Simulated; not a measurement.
# Rb2Pa2F12, r2SCAN: a self-consistent calculation at fixed positions

Program: an electronic-structure code (development build), plane waves with its own PAW datasets. The cell matches entry 1008938 of the Crystallography Open Database, at 0.980 times its volume per atom.

## Input

Lengths are in Å, energies in eV and positions fractional. Keys for the starting density, mixing and convergence are left out.

```yaml
crystal:
  lattice:
    - [3.997416, 5.972557, 0.0]
    - [3.997416, -5.972557, 0.0]
    - [0.0, 0.0, -5.821865]
  atoms:
    - { symbol: Rb, position: [0.25, 0.75, 0.5468] }
    - { symbol: Rb, position: [0.75, 0.25, 0.4532] }
    - { symbol: Pa, position: [0.5, 0.0, 0.0] }
    - { symbol: Pa, position: [0.0, 0.5, 0.0] }
    - { symbol: F, position: [0.4294, 0.5706, 0.8541] }
    - { symbol: F, position: [0.0706, 0.9294, 0.8541] }
    - { symbol: F, position: [0.5706, 0.4294, 0.1459] }
    - { symbol: F, position: [0.9294, 0.0706, 0.1459] }
    - { symbol: F, position: [0.6855, 0.9263, 0.7524] }
    - { symbol: F, position: [0.8145, 0.5737, 0.7524] }
    - { symbol: F, position: [0.9263, 0.6855, 0.2476] }
    - { symbol: F, position: [0.5737, 0.8145, 0.2476] }
    - { symbol: F, position: [0.3145, 0.0737, 0.2476] }
    - { symbol: F, position: [0.1855, 0.4263, 0.2476] }
    - { symbol: F, position: [0.0737, 0.3145, 0.7524] }
    - { symbol: F, position: [0.4263, 0.1855, 0.7524] }
kpoints:
  mp_grid: { grid: [3, 3, 3], shift: [0.0, 0.0, 0.5] }
magnetization:
  spin_polarized: false
scf:
  occupations: { method: fermi_dirac }
  lower_state_search: "off"
hamiltonian:
  pseudopotentials: { kind: paw }
  xc: r2scan
basis:
  ecutwfc: 500
```

## Result

- Free energy: -43598.1043 eV per cell, -2724.8815 eV per atom (its zero depends on the PAW datasets)
- Energy extrapolated to zero smearing: -43598.0752 eV per cell
- Valence electrons: 128
- k-points at the start of the run: 8
- Spin: not polarised

Electrons near each atom are the smooth valence density's integral over a sphere (radii in Å: Rb 1.40, Pa 1.40, F 0.96). The spheres may overlap, only waves up to 11 Å⁻¹ are summed, and the values aren't ionic charges.

| Atom | Electrons |
|---|---|
| Rb 1 | 7.51 |
| Rb 2 | 7.51 |
| Pa 3 | 9.61 |
| Pa 4 | 9.61 |
| F 5 | 6.57 |
| F 6 | 6.57 |
| F 7 | 6.57 |
| F 8 | 6.57 |
| F 9 | 6.67 |
| F 10 | 6.67 |
| F 11 | 6.67 |
| F 12 | 6.67 |
| F 13 | 6.67 |
| F 14 | 6.67 |
| F 15 | 6.67 |
| F 16 | 6.67 |

Long-wave Fourier components of the smooth valence density, as the integral over the cell of the density times exp(-iG·r), in electrons:

| h k l | d, Å | Re | Im |
|---|---|---|---|
| 1 -1 0 | 5.973 | -12.1 | 0.00 |
| 0 0 1 | 5.822 | 22.1 | 0.00 |
| 1 0 1 | 4.379 | 0.32 | 0.00 |
| 1 0 -1 | 4.379 | -0.32 | 0.00 |
| 0 1 1 | 4.379 | -0.32 | 0.00 |
| 0 1 -1 | 4.379 | 0.32 | 0.00 |
| 1 -1 1 | 4.169 | 6.64 | 0.00 |
| 1 -1 -1 | 4.169 | 6.64 | 0.00 |
| 1 1 0 | 3.997 | -15.1 | 0.00 |
| 2 0 0 | 3.322 | 14.3 | 0.00 |
| 0 2 0 | 3.322 | 14.3 | 0.00 |
| 1 1 1 | 3.295 | -6.24 | 0.00 |
| 1 1 -1 | 3.295 | -6.24 | 0.00 |
| 1 -2 1 | 3.040 | 3.17 | 0.00 |

This state isn't known to be the ground state.
